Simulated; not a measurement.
# B8Nd2, r2SCAN: a self-consistent calculation at fixed positions

Program: an electronic-structure code (development build), plane waves with its own PAW datasets. The cell is a known structure type with other elements put in, then strained and with its atoms displaced. It was generated, and needn't be a real material.

## Input

Lengths are in Å, energies in eV and positions fractional. Keys for the starting density, mixing and convergence are left out.

```yaml
crystal:
  lattice:
    - [5.433533, -0.099663, -0.040342]
    - [-0.099663, 5.238935, 0.056941]
    - [-0.02823, 0.039845, 3.758944]
  atoms:
    - { symbol: B, position: [0.16168, 0.652783, 0.495987] }
    - { symbol: B, position: [0.327235, 0.157219, 0.521552] }
    - { symbol: B, position: [0.831574, 0.353405, 0.48904] }
    - { symbol: B, position: [0.662201, 0.842327, 0.482854] }
    - { symbol: B, position: [0.361047, 0.862353, 0.472709] }
    - { symbol: B, position: [0.146718, 0.3558, 0.51103] }
    - { symbol: B, position: [0.639364, 0.124216, 0.505122] }
    - { symbol: B, position: [0.855589, 0.649065, 0.490188] }
    - { symbol: Nd, position: [0.999708, 0.995266, 0.012717] }
    - { symbol: Nd, position: [0.48702, 0.494822, 0.012407] }
kpoints:
  mp_grid: { grid: [4, 4, 5], shift: [0.5, 0.5, 0.5] }
magnetization:
  spin_polarized: false
scf:
  occupations: { method: cold, width: 0.1826 }
hamiltonian:
  pseudopotentials: { kind: paw }
  xc: r2scan
basis:
  ecutwfc: 500
```

## Result

- Free energy: -15937.5456 eV per cell, -1593.7546 eV per atom (its zero depends on the PAW datasets)
- Energy extrapolated to zero smearing: -15937.5060 eV per cell
- Valence electrons: 52
- k-points at the start of the run: 40
- Spin: not polarised

Electrons near each atom are the smooth valence density's integral over a sphere (radii in Å: B 1.15, Nd 1.40). The spheres may overlap, only waves up to 11 Å⁻¹ are summed, and the values aren't ionic charges.

| Atom | Electrons |
|---|---|
| B 1 | 3.72 |
| B 2 | 3.77 |
| B 3 | 3.58 |
| B 4 | 3.89 |
| B 5 | 3.72 |
| B 6 | 3.79 |
| B 7 | 3.69 |
| B 8 | 3.79 |
| Nd 9 | 11.64 |
| Nd 10 | 11.63 |

Long-wave Fourier components of the smooth valence density, as its integral over the cell times exp(-iG·r), in electrons:

| h k l | d, Å | Re | Im |
|---|---|---|---|
| 1 0 0 | 5.430 | -0.02 | -0.90 |
| 0 1 0 | 5.235 | 0.15 | 0.23 |
| 1 -1 0 | 3.841 | 12.2 | 0.28 |
| 0 0 1 | 3.758 | 1.27 | -1.74 |
| 1 1 0 | 3.701 | 10.9 | 1.20 |
| 1 0 -1 | 3.111 | -0.24 | -0.56 |
| 0 1 1 | 3.084 | 0.62 | -0.24 |
| 1 0 1 | 3.070 | 0.32 | -0.48 |
| 0 1 -1 | 3.023 | -0.77 | -0.16 |
| 1 -1 -1 | 2.721 | 14.3 | 0.62 |
| 2 0 0 | 2.715 | 7.28 | 0.79 |
| 1 -1 1 | 2.652 | 13.9 | -0.52 |
| 1 1 1 | 2.644 | 14.1 | -0.23 |
| 1 1 -1 | 2.630 | 14.4 | 1.73 |

This state isn't known to be the ground state.
